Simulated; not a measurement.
# Rb2O6N2, a composed functional: a self-consistent calculation at fixed positions

Program: an electronic-structure code (development build), plane waves with its own PAW datasets. The cell is strained, with displaced atoms. It was generated, and needn't be a real material.

## Input

Lengths are in Å, energies in eV and positions fractional. Keys for the starting density, mixing and convergence are left out.

```yaml
crystal:
  lattice:
    - [5.656296, -0.025712, -0.077938]
    - [-0.023507, 5.201329, 0.114996]
    - [-0.065987, 0.106495, 4.781371]
  atoms:
    - { symbol: Rb, position: [0.994901, 0.510412, 0.598958] }
    - { symbol: Rb, position: [0.498328, 0.001419, 0.388281] }
    - { symbol: O, position: [0.004468, 0.005114, 0.262709] }
    - { symbol: O, position: [0.507439, 0.50873, 0.735369] }
    - { symbol: O, position: [0.191394, 0.997267, 0.863282] }
    - { symbol: O, position: [0.801584, 0.004317, 0.876576] }
    - { symbol: O, position: [0.691383, 0.495851, 0.122446] }
    - { symbol: O, position: [0.303402, 0.501976, 0.12837] }
    - { symbol: "N", position: [0.003357, 0.993732, 0.997164] }
    - { symbol: "N", position: [0.495842, 0.501734, 0.00555] }
kpoints:
  mp_grid: { grid: [3, 4, 4], shift: [0.0, 0.5, 0.0] }
magnetization:
  spin_polarized: false
scf:
  occupations: { method: fermi_dirac }
  lower_state_search: "off"
hamiltonian:
  pseudopotentials: { kind: paw }
  xc: { exchange: slater, correlation: pbe }
basis:
  ecutwfc: 420
```

## Result

- Free energy: -10272.5437 eV per cell, -1027.2544 eV per atom (its zero depends on the PAW datasets)
- Energy extrapolated to zero smearing: -10272.5437 eV per cell
- Valence electrons: 64
- k-points at the start of the run: 24
- Spin: not polarised

Electrons near each atom are the smooth valence density's integral over a sphere (radii in Å: Rb 1.40, O 0.95, N 1.02). The spheres may overlap, only waves up to 11 Å⁻¹ are summed, and the values aren't ionic charges.

| Atom | Electrons |
|---|---|
| Rb 1 | 7.45 |
| Rb 2 | 7.45 |
| O 3 | 5.89 |
| O 4 | 5.86 |
| O 5 | 5.91 |
| O 6 | 5.90 |
| O 7 | 6.00 |
| O 8 | 5.93 |
| N 9 | 6.62 |
| N 10 | 6.72 |

Long-wave Fourier components of the smooth valence density, as the integral over the cell of the density times exp(-iG·r), in electrons:

| h k l | d, Å | Re | Im |
|---|---|---|---|
| 1 0 0 | 5.654 | -0.07 | 0.09 |
| 0 1 0 | 5.197 | 0.01 | 0.57 |
| 0 0 1 | 4.777 | 11.6 | -0.23 |
| 1 -1 0 | 3.842 | 12.6 | -0.53 |
| 1 1 0 | 3.811 | 13.3 | -0.36 |
| 1 0 -1 | 3.699 | 0.14 | -1.48 |
| 1 0 1 | 3.601 | -0.75 | 1.71 |
| 0 1 1 | 3.597 | -0.58 | -2.06 |
| 0 1 -1 | 3.442 | 0.76 | 1.54 |
| 1 -1 -1 | 3.072 | 15.2 | 0.29 |
| 1 1 1 | 3.000 | 16.3 | 0.53 |
| 1 1 -1 | 2.959 | 15.2 | 0.02 |
| 1 -1 1 | 2.922 | 15.4 | 0.74 |
| 2 0 0 | 2.827 | 8.29 | -0.77 |

This state isn't known to be the ground state.
